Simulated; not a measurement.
# SmSe, PBE with spin-orbit coupling: a self-consistent calculation at fixed positions

Program: an electronic-structure code (development build), plane waves with its own PAW datasets. The cell matches entry 9008721 of the Crystallography Open Database, at 0.992 times its volume per atom.

## Input

Lengths are in Å, energies in eV and positions fractional. Keys for the starting density, mixing and convergence are left out.

```yaml
crystal:
  lattice:
    - [0.0, 3.091472, 3.091472]
    - [3.091472, 0.0, 3.091472]
    - [3.091472, 3.091472, 0.0]
  atoms:
    - { symbol: Sm, position: [0.0, 0.0, 0.0], spin: 5, spin_axis: [0.68574, 0.12806, 0.71649] }
    - { symbol: Se, position: [0.5, 0.5, 0.5] }
kpoints:
  mp_grid: { grid: [5, 5, 5], shift: [0.0, 0.0, 0.0] }
magnetization:
  noncollinear: true
  spin_orbit: true
scf:
  occupations: { method: gaussian, width: 0.1619 }
hamiltonian:
  pseudopotentials: { kind: paw_fr }
  xc: pbe
basis:
  ecutwfc: 420
```

## Result

- Free energy: -13726.3992 eV per cell, -6863.1996 eV per atom (its zero depends on the PAW datasets)
- Energy extrapolated to zero smearing: -13726.3406 eV per cell
- Valence electrons: 32
- k-points at the start of the run: 63
- Spin: spinor wavefunctions
- Total spin moment of the cell: about (3.4, 3.4, 3.4) μB

Electrons near each atom are the smooth valence density's integral over a sphere (radii in Å: Sm 1.40, Se 1.40). The spheres may overlap, only waves up to 11 Å⁻¹ are summed, and the values aren't ionic charges. The spin moments are the program's own, under a smooth weight round each atom that overlaps its neighbours', so an atom can show some of a neighbour's spin and they needn't add up to the total.

| Atom | Electrons | Spin moment (x, y, z), μB |
|---|---|---|
| Sm 1 | 13.73 | 3.10, 3.08, 3.10 |
| Se 2 | 15.13 | -0.02, -0.02, -0.02 |

Long-wave Fourier components of the smooth valence density, as its integral over the cell times exp(-iG·r), in electrons:

| h k l | d, Å | Re | Im |
|---|---|---|---|
| 0 0 1 | 3.570 | -1.98 | 0.00 |
| 0 1 0 | 3.570 | -1.98 | 0.00 |
| 1 0 0 | 3.570 | -1.98 | 0.00 |
| 1 1 1 | 3.570 | -1.98 | 0.00 |
| 0 1 1 | 3.091 | 20.2 | 0.00 |
| 1 0 1 | 3.091 | 20.2 | 0.00 |
| 1 1 0 | 3.091 | 20.2 | 0.00 |
| 0 1 -1 | 2.186 | 14.5 | 0.00 |
| 1 0 -1 | 2.186 | 14.5 | 0.00 |
| 1 1 2 | 2.186 | 14.5 | 0.00 |
| 1 2 1 | 2.186 | 14.5 | 0.00 |
| 1 -1 0 | 2.186 | 14.5 | 0.00 |
| 2 1 1 | 2.186 | 14.5 | 0.00 |
| 0 1 2 | 1.864 | -2.55 | 0.00 |

This state isn't known to be the ground state. An open f shell has many self-consistent states, and a run often ends in a higher one.
